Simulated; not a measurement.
# HSnTlCa, PBE with spin-orbit coupling: a self-consistent calculation at fixed positions

Program: an electronic-structure code (development build), plane waves with its own PAW datasets. The cell is a known structure type with other elements put in, at an estimated volume, with no exact symmetry. It was generated, and needn't be a real material.

## Input

Lengths are in Å, energies in eV and positions fractional. Keys for the starting density, mixing and convergence are left out.

```yaml
crystal:
  lattice:
    - [2.29960351, 3.92982197, -0.05426561]
    - [-2.28196331, 3.91963725, -0.02275917]
    - [-0.03569324, -0.05037916, 5.17994007]
  atoms:
    - { symbol: H, position: [0.669584, 0.667768, 0.964294] }
    - { symbol: Sn, position: [0.345013, 0.318751, 0.446577] }
    - { symbol: Tl, position: [0.656388, 0.68382, 0.624443] }
    - { symbol: Ca, position: [0.018165, 0.990537, 0.996668] }
kpoints:
  mp_grid: { grid: [5, 5, 4], shift: [0.0, 0.0, 0.5] }
magnetization:
  noncollinear: true
  spin_orbit: true
scf:
  occupations: { method: fermi_dirac }
hamiltonian:
  pseudopotentials: { kind: paw_fr }
  xc: pbe
basis:
  ecutwfc: 420
```

## Result

- Free energy: -19339.3142 eV per cell, -4834.8286 eV per atom (its zero depends on the PAW datasets)
- Energy extrapolated to zero smearing: -19339.3086 eV per cell
- Valence electrons: 38
- k-points at the start of the run: 50
- Spin: spinor wavefunctions, with every site's spin moment under 0.01 μB

Electrons near each atom are the smooth valence density's integral over a sphere (radii in Å: H 0.66, Sn 1.40, Tl 1.40, Ca 1.40). The spheres may overlap, only waves up to 11 Å⁻¹ are summed, and the values aren't ionic charges.

| Atom | Electrons |
|---|---|
| H 1 | 0.66 |
| Sn 2 | 12.35 |
| Tl 3 | 11.62 |
| Ca 4 | 8.34 |

Long-wave Fourier components of the smooth valence density, as its integral over the cell times exp(-iG·r), in electrons:

| h k l | d, Å | Re | Im |
|---|---|---|---|
| 0 0 1 | 5.179 | -9.44 | 3.84 |
| 1 0 0 | 3.964 | -4.27 | -1.01 |
| 0 1 0 | 3.949 | -1.49 | 0.08 |
| 1 1 0 | 3.924 | -3.64 | 0.08 |
| 1 0 -1 | 3.181 | 19.6 | 3.48 |
| 1 1 -1 | 3.157 | 5.43 | -2.20 |
| 0 1 1 | 3.143 | 3.45 | 2.69 |
| 0 1 -1 | 3.137 | 18.2 | 4.29 |
| 1 0 1 | 3.115 | 5.98 | 1.10 |
| 1 1 1 | 3.099 | 18.9 | -4.57 |
| 0 0 2 | 2.589 | 11.0 | -0.95 |
| 1 -1 0 | 2.291 | 15.6 | -0.93 |
| 2 1 0 | 2.276 | 15.6 | -0.97 |
| 1 2 0 | 2.268 | 15.5 | -0.04 |

This state isn't known to be the ground state.
